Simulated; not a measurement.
# AsLa3, HSE06: a self-consistent calculation at fixed positions

Program: an electronic-structure code (development build), plane waves with its own PAW datasets. The cell is a known structure type with other elements put in, at an estimated volume. It was generated, and needn't be a real material.

## Input

Lengths are in Å, energies in eV and positions fractional. Keys for the starting density, mixing and convergence are left out.

```yaml
crystal:
  lattice:
    - [4.92456, 0.0, 0.0]
    - [0.0, 4.92456, 0.0]
    - [0.0, 0.0, 4.92456]
  atoms:
    - { symbol: As, position: [0.0, 0.0, 0.0] }
    - { symbol: La, position: [0.0, 0.5, 0.5] }
    - { symbol: La, position: [0.5, 0.0, 0.5] }
    - { symbol: La, position: [0.5, 0.5, 0.0] }
kpoints:
  mp_grid: { grid: [2, 2, 2], shift: [0, 0, 0] }
magnetization:
  spin_polarized: false
scf:
  occupations: { method: fermi_dirac }
hamiltonian:
  pseudopotentials: { kind: paw }
  xc: hse06
basis:
  ecutwfc: 420
```

## Result

The hybrid ran on the mesh above. Its free energy and density were then corrected to a 4×4×4 mesh, by adding the change that a PBE run showed between the two meshes.

- Free energy: -23623.2531 eV per cell, -5905.8133 eV per atom (its zero depends on the PAW datasets)
- Valence electrons: 48
- k-points at the start of the run: 4
- Spin: not polarised

Electrons near each atom are the smooth valence density's integral over a sphere (radii in Å: As 1.40, La 1.40). The spheres may overlap, only waves up to 11 Å⁻¹ are summed, and the values aren't ionic charges.

| Atom | Electrons |
|---|---|
| As 1 | 13.93 |
| La 2 | 8.30 |
| La 3 | 8.30 |
| La 4 | 8.30 |

Long-wave Fourier components of the smooth valence density, as its integral over the cell times exp(-iG·r), in electrons:

| h k l | d, Å | Re | Im |
|---|---|---|---|
| 0 0 1 | 4.925 | 5.45 | 0.00 |
| 0 1 0 | 4.925 | 5.45 | 0.00 |
| 1 0 0 | 4.925 | 5.45 | 0.00 |
| 0 1 1 | 3.482 | 6.19 | 0.00 |
| 0 1 -1 | 3.482 | 6.19 | 0.00 |
| 1 0 1 | 3.482 | 6.19 | 0.00 |
| 1 0 -1 | 3.482 | 6.19 | 0.00 |
| 1 1 0 | 3.482 | 6.19 | 0.00 |
| 1 -1 0 | 3.482 | 6.19 | 0.00 |
| 1 1 1 | 2.843 | 20.4 | 0.00 |
| 1 1 -1 | 2.843 | 20.4 | 0.00 |
| 1 -1 1 | 2.843 | 20.4 | 0.00 |
| 1 -1 -1 | 2.843 | 20.4 | 0.00 |
| 0 0 2 | 2.462 | 16.4 | 0.00 |

This state isn't known to be the ground state.
